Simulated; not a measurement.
# PdAu4, r2SCAN: a self-consistent calculation at fixed positions

Program: an electronic-structure code (development build), plane waves with its own PAW datasets. The cell is a known structure type with other elements put in, at an estimated volume. It was generated, and needn't be a real material.

## Input

Lengths are in Å, energies in eV and positions fractional. Keys for the starting density, mixing and convergence are left out.

```yaml
crystal:
  lattice:
    - [-2.78404894, 2.78404894, 2.78404894]
    - [2.78404894, -2.78404894, 2.78404894]
    - [2.78404894, 2.78404894, -2.78404894]
  atoms:
    - { symbol: Pd, position: [0.0, 0.0, 0.0] }
    - { symbol: Au, position: [0.5, 0.5, 0.5] }
    - { symbol: Au, position: [0.5, 0.0, 0.0] }
    - { symbol: Au, position: [0.0, 0.0, 0.5] }
    - { symbol: Au, position: [0.0, 0.5, 0.0] }
kpoints:
  mp_grid: { grid: [5, 5, 5], shift: [0.0, 0.0, 0.0] }
magnetization:
  spin_polarized: false
scf:
  occupations: { method: methfessel_paxton, width: 0.1025 }
  lower_state_search: "off"
hamiltonian:
  pseudopotentials: { kind: paw }
  xc: r2scan
basis:
  ecutwfc: 500
```

## Result

- Free energy: -59635.9744 eV per cell, -11927.1949 eV per atom (its zero depends on the PAW datasets)
- Energy extrapolated to zero smearing: -59635.9739 eV per cell
- Valence electrons: 94
- k-points at the start of the run: 10
- Spin: not polarised

Electrons near each atom are the smooth valence density's integral over a sphere (radii in Å: Pd 1.40, Au 1.40). The spheres may overlap, only waves up to 11 Å⁻¹ are summed, and the values aren't ionic charges.

| Atom | Electrons |
|---|---|
| Pd 1 | 18.45 |
| Au 2 | 18.14 |
| Au 3 | 18.14 |
| Au 4 | 18.14 |
| Au 5 | 18.14 |

Long-wave Fourier components of the smooth valence density, as its integral over the cell times exp(-iG·r), in electrons:

| h k l | d, Å | Re | Im |
|---|---|---|---|
| 0 0 1 | 3.937 | 13.8 | 0.00 |
| 0 1 0 | 3.937 | 13.8 | 0.00 |
| 0 1 -1 | 3.937 | 13.8 | 0.00 |
| 1 0 0 | 3.937 | 13.8 | 0.00 |
| 1 0 -1 | 3.937 | 13.8 | 0.00 |
| 1 -1 0 | 3.937 | 13.8 | 0.00 |
| 1 1 -1 | 2.784 | -32.7 | 0.00 |
| 1 -1 1 | 2.784 | -32.7 | 0.00 |
| 1 -1 -1 | 2.784 | -32.7 | 0.00 |
| 0 1 1 | 2.273 | 8.87 | 0.00 |
| 0 1 -2 | 2.273 | 8.87 | 0.00 |
| 0 2 -1 | 2.273 | 8.87 | 0.00 |
| 1 0 1 | 2.273 | 8.87 | 0.00 |
| 1 0 -2 | 2.273 | 8.87 | 0.00 |

This state isn't known to be the ground state.
